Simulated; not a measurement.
# C4O8, a composed functional: a self-consistent calculation at fixed positions

Program: an electronic-structure code (development build), plane waves with its own PAW datasets. The cell is strained, with displaced atoms. It was generated, and needn't be a real material.

## Input

Lengths are in Å, energies in eV and positions fractional. Keys for the starting density, mixing and convergence are left out.

```yaml
crystal:
  lattice:
    - [5.66640574, -0.01380361, -0.05968969]
    - [-0.01380361, 5.56776628, 0.06489657]
    - [-0.05968969, 0.06489657, 5.61113692]
  atoms:
    - { symbol: C, position: [0.9835666, 0.99521285, 0.98638465] }
    - { symbol: C, position: [0.49332589, 0.01376548, 0.51323102] }
    - { symbol: C, position: [0.52986931, 0.53623913, 0.01343339] }
    - { symbol: C, position: [0.02897978, 0.49424292, 0.49001392] }
    - { symbol: O, position: [0.13274991, 0.08868303, 0.11029241] }
    - { symbol: O, position: [0.39832943, 0.91972053, 0.5961266] }
    - { symbol: O, position: [0.62646479, 0.38443407, 0.90303144] }
    - { symbol: O, position: [0.87060167, 0.6014672, 0.38560111] }
    - { symbol: O, position: [0.88132888, 0.87462845, 0.90884626] }
    - { symbol: O, position: [0.62730811, 0.09498793, 0.38772905] }
    - { symbol: O, position: [0.38553049, 0.59463346, 0.13608528] }
    - { symbol: O, position: [0.11455759, 0.41356407, 0.60677122] }
kpoints:
  mp_grid: { grid: [3, 3, 3], shift: [0.5, 0.5, 0.0] }
magnetization:
  spin_polarized: false
scf:
  occupations: { method: fermi_dirac }
  lower_state_search: "off"
hamiltonian:
  pseudopotentials: { kind: paw }
  xc: { exchange: { rpw86: 0.59, rpbe: 0.41 }, correlation: pbe }
basis:
  ecutwfc: 420
```

## Result

- Free energy: -5565.2618 eV per cell, -463.7718 eV per atom (its zero depends on the PAW datasets)
- Energy extrapolated to zero smearing: -5565.2618 eV per cell
- Valence electrons: 64
- k-points at the start of the run: 14
- Spin: not polarised

Electrons near each atom are the smooth valence density's integral over a sphere (radii in Å: C 1.06, O 0.95). The spheres may overlap, only waves up to 11 Å⁻¹ are summed, and the values aren't ionic charges.

| Atom | Electrons |
|---|---|
| C 1 | 6.83 |
| C 2 | 7.92 |
| C 3 | 5.97 |
| C 4 | 7.25 |
| O 5 | 5.95 |
| O 6 | 6.68 |
| O 7 | 5.93 |
| O 8 | 5.96 |
| O 9 | 6.39 |
| O 10 | 6.13 |
| O 11 | 6.05 |
| O 12 | 6.57 |

Long-wave Fourier components of the smooth valence density, as its integral over the cell times exp(-iG·r), in electrons:

| h k l | d, Å | Re | Im |
|---|---|---|---|
| 1 0 0 | 5.665 | -0.60 | 1.36 |
| 0 0 1 | 5.609 | -0.24 | -2.38 |
| 0 1 0 | 5.567 | 0.21 | 0.75 |
| 1 0 -1 | 4.029 | 1.09 | 0.69 |
| 0 1 1 | 3.998 | 0.95 | 1.58 |
| 1 -1 0 | 3.980 | -0.69 | -1.31 |
| 1 1 0 | 3.962 | -2.08 | 0.54 |
| 1 0 1 | 3.945 | 0.71 | 2.15 |
| 0 1 -1 | 3.906 | -0.67 | 0.19 |
| 1 -1 -1 | 3.295 | 25.6 | -0.90 |
| 1 1 1 | 3.239 | 24.8 | -2.31 |
| 1 1 -1 | 3.233 | 25.8 | 1.10 |
| 1 -1 1 | 3.199 | 26.1 | -3.34 |
| 2 0 0 | 2.833 | 9.28 | -0.94 |

This state isn't known to be the ground state.
